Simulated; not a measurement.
# InPrAg2, PBE: a self-consistent calculation at fixed positions

Program: an electronic-structure code (development build), plane waves with its own PAW datasets. The cell matches entry 1509648 of the Crystallography Open Database, at 1.045 times its volume per atom.

## Input

Lengths are in Å, energies in eV and positions fractional. Keys for the starting density, mixing and convergence are left out.

```yaml
crystal:
  lattice:
    - [0.0, 3.589498, 3.589498]
    - [3.589498, 0.0, 3.589498]
    - [3.589498, 3.589498, 0.0]
  atoms:
    - { symbol: In, position: [0.0, 0.0, 0.0] }
    - { symbol: Pr, position: [0.5, 0.5, 0.5] }
    - { symbol: Ag, position: [0.25, 0.25, 0.25] }
    - { symbol: Ag, position: [0.75, 0.75, 0.75] }
kpoints:
  mp_grid: { grid: [4, 4, 4], shift: [0.0, 0.0, 0.0] }
magnetization:
  spin_polarized: false
scf:
  occupations: { method: fermi_dirac }
  lower_state_search: "off"
hamiltonian:
  pseudopotentials: { kind: paw }
  xc: pbe
basis:
  ecutwfc: 420
```

## Result

- Free energy: -27714.1742 eV per cell, -6928.5436 eV per atom (its zero depends on the PAW datasets)
- Energy extrapolated to zero smearing: -27713.9347 eV per cell
- Valence electrons: 64
- k-points at the start of the run: 8
- Spin: not polarised

Electrons near each atom are the smooth valence density's integral over a sphere (radii in Å: In 1.40, Pr 1.40, Ag 1.40). The spheres may overlap, only waves up to 11 Å⁻¹ are summed, and the values aren't ionic charges.

| Atom | Electrons |
|---|---|
| In 1 | 11.41 |
| Pr 2 | 10.41 |
| Ag 3 | 18.07 |
| Ag 4 | 18.07 |

Long-wave Fourier components of the smooth valence density, as its integral over the cell times exp(-iG·r), in electrons:

| h k l | d, Å | Re | Im |
|---|---|---|---|
| 0 0 1 | 4.145 | 1.52 | 0.00 |
| 0 1 0 | 4.145 | 1.52 | 0.00 |
| 1 0 0 | 4.145 | 1.52 | 0.00 |
| 1 1 1 | 4.145 | 1.52 | 0.00 |
| 0 1 1 | 3.590 | -12.7 | 0.00 |
| 1 0 1 | 3.590 | -12.7 | 0.00 |
| 1 1 0 | 3.590 | -12.7 | 0.00 |
| 1 1 2 | 2.538 | 32.5 | 0.00 |
| 1 2 1 | 2.538 | 32.5 | 0.00 |
| 1 -1 0 | 2.538 | 32.5 | 0.00 |
| 2 1 1 | 2.538 | 32.5 | 0.00 |
| 0 1 -1 | 2.538 | 32.5 | 0.00 |
| 1 0 -1 | 2.538 | 32.5 | 0.00 |
| 0 1 2 | 2.164 | 2.23 | 0.00 |

This state isn't known to be the ground state.
